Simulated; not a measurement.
# Li2Fe2Cu2O8, PBE +U: a self-consistent calculation at fixed positions

Program: an electronic-structure code (development build), plane waves with its own PAW datasets. The cell is a known structure type with other elements put in, at an estimated volume. It was generated, and needn't be a real material.

## Input

Lengths are in Å, energies in eV and positions fractional. Keys for the starting density, mixing and convergence are left out.

```yaml
crystal:
  lattice:
    - [0.0, 5.82309643, 0.0]
    - [5.67574011, 0.0, 0.0]
    - [2.83787005, 2.91154822, -4.38962653]
  atoms:
    - { symbol: Li, position: [0.0, 0.0, 0.5] }
    - { symbol: Li, position: [0.0, 0.5, 0.5] }
    - { symbol: Fe, position: [0.0, 0.0, 0.0], spin: -4.0 }
    - { symbol: Fe, position: [0.5, 0.0, 0.0], spin: -4.0 }
    - { symbol: Cu, position: [0.636, 0.386, 0.228], spin: 1.0 }
    - { symbol: Cu, position: [0.364, 0.614, 0.772], spin: 1.0 }
    - { symbol: O, position: [0.2912, 0.2748, 0.4504] }
    - { symbol: O, position: [0.7584, 0.2748, 0.4504] }
    - { symbol: O, position: [0.7088, 0.7252, 0.5496] }
    - { symbol: O, position: [0.2416, 0.7252, 0.5496] }
    - { symbol: O, position: [0.2493, 0.2345, 0.0014] }
    - { symbol: O, position: [0.2493, 0.7641, 0.0014] }
    - { symbol: O, position: [0.7507, 0.2359, 0.9986] }
    - { symbol: O, position: [0.7507, 0.7655, 0.9986] }
kpoints:
  mp_grid: { grid: [4, 4, 4], shift: [0.0, 0.0, 0.0] }
magnetization:
  spin_polarized: true
scf:
  occupations: { method: fermi_dirac }
hamiltonian:
  pseudopotentials: { kind: paw }
  xc: pbe
  hubbard:
    projectors: all-electron-ortho-atomic
    sites:
      - { species: Cu, l: d, u_eff: 6.16 }
      - { species: Fe, l: d, u_eff: 3.41 }
basis:
  ecutwfc: 420
```

## Result

- Free energy: -27142.6893 eV per cell, -1938.7635 eV per atom (its zero depends on the PAW datasets)
- Energy extrapolated to zero smearing: -27142.6174 eV per cell
- Valence electrons: 124
- k-points at the start of the run: 18
- Spin: collinear
- Total spin moment of the cell: about -4.0 μB

Electrons near each atom are the smooth valence density's integral over a sphere (radii in Å: Li 1.40, Fe 1.40, Cu 1.40, O 0.95). The spheres may overlap, only waves up to 11 Å⁻¹ are summed, and the values aren't ionic charges. The spin moments are the program's own, from other spheres that don't overlap.

| Atom | Electrons | Spin moment, μB |
|---|---|---|
| Li 1 | 3.20 | 0.01 |
| Li 2 | 3.20 | 0.01 |
| Fe 3 | 15.60 | -3.64 |
| Fe 4 | 15.60 | -3.64 |
| Cu 5 | 20.80 | 0.73 |
| Cu 6 | 20.80 | 0.73 |
| O 7 | 5.60 | 0.48 |
| O 8 | 5.60 | 0.48 |
| O 9 | 5.60 | 0.48 |
| O 10 | 5.60 | 0.48 |
| O 11 | 5.69 | -0.01 |
| O 12 | 5.69 | -0.01 |
| O 13 | 5.69 | -0.01 |
| O 14 | 5.69 | -0.01 |

Long-wave Fourier components of the smooth valence density, as its integral over the cell times exp(-iG·r), in electrons:

| h k l | d, Å | Re | Im |
|---|---|---|---|
| 1 0 0 | 4.853 | -19.5 | 0.00 |
| 1 0 1 | 4.853 | 19.5 | 0.00 |
| 0 1 0 | 4.766 | 0.35 | 0.00 |
| 0 1 1 | 4.766 | 0.35 | 0.00 |
| 0 0 1 | 4.390 | 27.1 | 0.00 |
| 1 1 0 | 2.982 | 28.8 | 0.00 |
| 1 -1 1 | 2.982 | -28.8 | 0.00 |
| 1 -1 -1 | 2.982 | 28.8 | 0.00 |
| 1 1 2 | 2.982 | -28.8 | 0.00 |
| 2 0 1 | 2.912 | -10.7 | 0.00 |
| 0 2 1 | 2.838 | 46.0 | 0.00 |
| 1 0 2 | 2.615 | 24.3 | 0.00 |
| 1 0 -1 | 2.615 | -24.3 | 0.00 |
| 0 1 -1 | 2.601 | 44.0 | 0.00 |

This state isn't known to be the ground state.
